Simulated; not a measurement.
# Nb6Zn2Te6, a composed functional: a self-consistent calculation at fixed positions

Program: an electronic-structure code (development build), plane waves with its own PAW datasets. The cell is a known structure type with other elements put in, at an estimated volume. It was generated, and needn't be a real material.

## Input

Lengths are in Å, energies in eV and positions fractional. Keys for the starting density, mixing and convergence are left out.

```yaml
crystal:
  lattice:
    - [9.077931, 0.0, 0.0]
    - [-4.538966, 7.861722, 0.0]
    - [0.0, 0.0, 4.41283]
  atoms:
    - { symbol: Nb, position: [0.176, 0.138, 0.25] }
    - { symbol: Nb, position: [0.038, 0.176, 0.75] }
    - { symbol: Nb, position: [0.862, 0.038, 0.25] }
    - { symbol: Nb, position: [0.824, 0.862, 0.75] }
    - { symbol: Nb, position: [0.962, 0.824, 0.25] }
    - { symbol: Nb, position: [0.138, 0.962, 0.75] }
    - { symbol: Zn, position: [0.6667, 0.3333, 0.25] }
    - { symbol: Zn, position: [0.3334, 0.6667, 0.75] }
    - { symbol: Te, position: [0.068, 0.369, 0.25] }
    - { symbol: Te, position: [0.699, 0.068, 0.75] }
    - { symbol: Te, position: [0.631, 0.699, 0.25] }
    - { symbol: Te, position: [0.932, 0.631, 0.75] }
    - { symbol: Te, position: [0.301, 0.932, 0.25] }
    - { symbol: Te, position: [0.369, 0.301, 0.75] }
kpoints:
  mp_grid: { grid: [3, 3, 4], shift: [0.0, 0.0, 0.0] }
magnetization:
  spin_polarized: false
scf:
  occupations: { method: fermi_dirac }
  lower_state_search: "off"
hamiltonian:
  pseudopotentials: { kind: paw }
  xc:
    exchange: { pbe: { weight: 1.0, kappa: 0.81, mu: 0.2525 } }
    correlation: pbe
basis:
  ecutwfc: 420
```

## Result

- Free energy: -76155.1394 eV per cell, -5439.6528 eV per atom (its zero depends on the PAW datasets)
- Energy extrapolated to zero smearing: -76154.9521 eV per cell
- Valence electrons: 198
- k-points at the start of the run: 15
- Spin: not polarised

Electrons near each atom are the smooth valence density's integral over a sphere (radii in Å: Nb 1.40, Zn 1.40, Te 1.40). The spheres may overlap, only waves up to 11 Å⁻¹ are summed, and the values aren't ionic charges.

| Atom | Electrons |
|---|---|
| Nb 1 | 12.28 |
| Nb 2 | 12.28 |
| Nb 3 | 12.28 |
| Nb 4 | 12.28 |
| Nb 5 | 12.28 |
| Nb 6 | 12.28 |
| Zn 7 | 10.78 |
| Zn 8 | 10.78 |
| Te 9 | 14.35 |
| Te 10 | 14.35 |
| Te 11 | 14.35 |
| Te 12 | 14.35 |
| Te 13 | 14.35 |
| Te 14 | 14.35 |

Long-wave Fourier components of the smooth valence density, as its integral over the cell times exp(-iG·r), in electrons:

| h k l | d, Å | Re | Im |
|---|---|---|---|
| 0 1 0 | 7.862 | 34.7 | 0.00 |
| 1 -1 0 | 7.862 | 34.7 | 0.00 |
| 1 0 0 | 7.862 | 34.7 | 0.00 |
| 1 -2 0 | 4.539 | 0.51 | -0.01 |
| 1 1 0 | 4.539 | 0.51 | -0.01 |
| 2 -1 0 | 4.539 | 0.51 | -0.01 |
| 0 2 0 | 3.931 | -12.0 | 0.00 |
| 2 -2 0 | 3.931 | -12.0 | 0.01 |
| 2 0 0 | 3.931 | -12.0 | 0.01 |
| 0 1 1 | 3.848 | -3.89 | 0.00 |
| 0 1 -1 | 3.848 | 3.89 | 0.00 |
| 1 -1 1 | 3.848 | -3.89 | 0.01 |
| 1 -1 -1 | 3.848 | 3.89 | -0.01 |
| 1 0 1 | 3.848 | 3.89 | -0.01 |

This state isn't known to be the ground state.
